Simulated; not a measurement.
# U2B2N2, PBE0: a self-consistent calculation at fixed positions

Program: an electronic-structure code (development build), plane waves with its own PAW datasets. The cell matches entry 1511244 of the Crystallography Open Database, at 1.009 times its volume per atom.

## Input

Lengths are in Å, energies in eV and positions fractional. Keys for the starting density, mixing and convergence are left out.

```yaml
crystal:
  lattice:
    - [3.595962, 0.0, 0.0]
    - [1.797981, -5.931567, 0.0]
    - [0.0, 0.0, -3.335475]
  atoms:
    - { symbol: U, position: [0.1386, 0.7228, 0.75] }
    - { symbol: U, position: [0.8614, 0.2772, 0.25] }
    - { symbol: B, position: [0.4624, 0.0752, 0.75] }
    - { symbol: B, position: [0.5376, 0.9248, 0.25] }
    - { symbol: "N", position: [0.3357, 0.3286, 0.75] }
    - { symbol: "N", position: [0.6643, 0.6714, 0.25] }
kpoints:
  mp_grid: { grid: [3, 2, 4], shift: [0, 0, 0] }
magnetization:
  spin_polarized: false
scf:
  occupations: { method: fermi_dirac, width: 0.0227 }
hamiltonian:
  pseudopotentials: { kind: paw }
  xc: pbe0
basis:
  ecutwfc: 420
```

## Result

The hybrid ran on the mesh above. Its free energy and density were then corrected to a 5×3×5 mesh, by adding the change that a PBE run showed between the two meshes.

- Free energy: -29257.8656 eV per cell, -4876.3109 eV per atom (its zero depends on the PAW datasets)
- Valence electrons: 44
- Spin: not polarised

Electrons near each atom are the smooth valence density's integral over a sphere (radii in Å: U 1.40, B 1.15, N 1.02). The spheres may overlap, only waves up to 11 Å⁻¹ are summed, and the values aren't ionic charges.

| Atom | Electrons |
|---|---|
| U 1 | 10.99 |
| U 2 | 10.99 |
| B 3 | 3.49 |
| B 4 | 3.49 |
| N 5 | 5.16 |
| N 6 | 5.16 |

Long-wave Fourier components of the smooth valence density, as the integral over the cell of the density times exp(-iG·r), in electrons:

| h k l | d, Å | Re | Im |
|---|---|---|---|
| 0 1 0 | 5.932 | -3.47 | 0.00 |
| 1 0 0 | 3.441 | 1.66 | 0.00 |
| 1 1 0 | 3.441 | 1.66 | 0.00 |
| 0 2 0 | 2.966 | -12.0 | 0.00 |
| 0 1 1 | 2.907 | -2.85 | 0.00 |
| 0 1 -1 | 2.907 | 2.85 | 0.00 |
| 1 2 0 | 2.660 | -3.03 | 0.00 |
| 1 -1 0 | 2.660 | -3.03 | 0.00 |
| 1 0 1 | 2.395 | 10.1 | 0.00 |
| 1 0 -1 | 2.395 | -10.1 | 0.00 |
| 1 1 1 | 2.395 | -10.0 | 0.00 |
| 1 1 -1 | 2.395 | 10.0 | 0.00 |
| 0 2 1 | 2.216 | -1.24 | 0.00 |
| 0 2 -1 | 2.216 | 1.24 | 0.00 |

A later search on this cell and these settings reached a lower state, so the state above isn't the ground state.
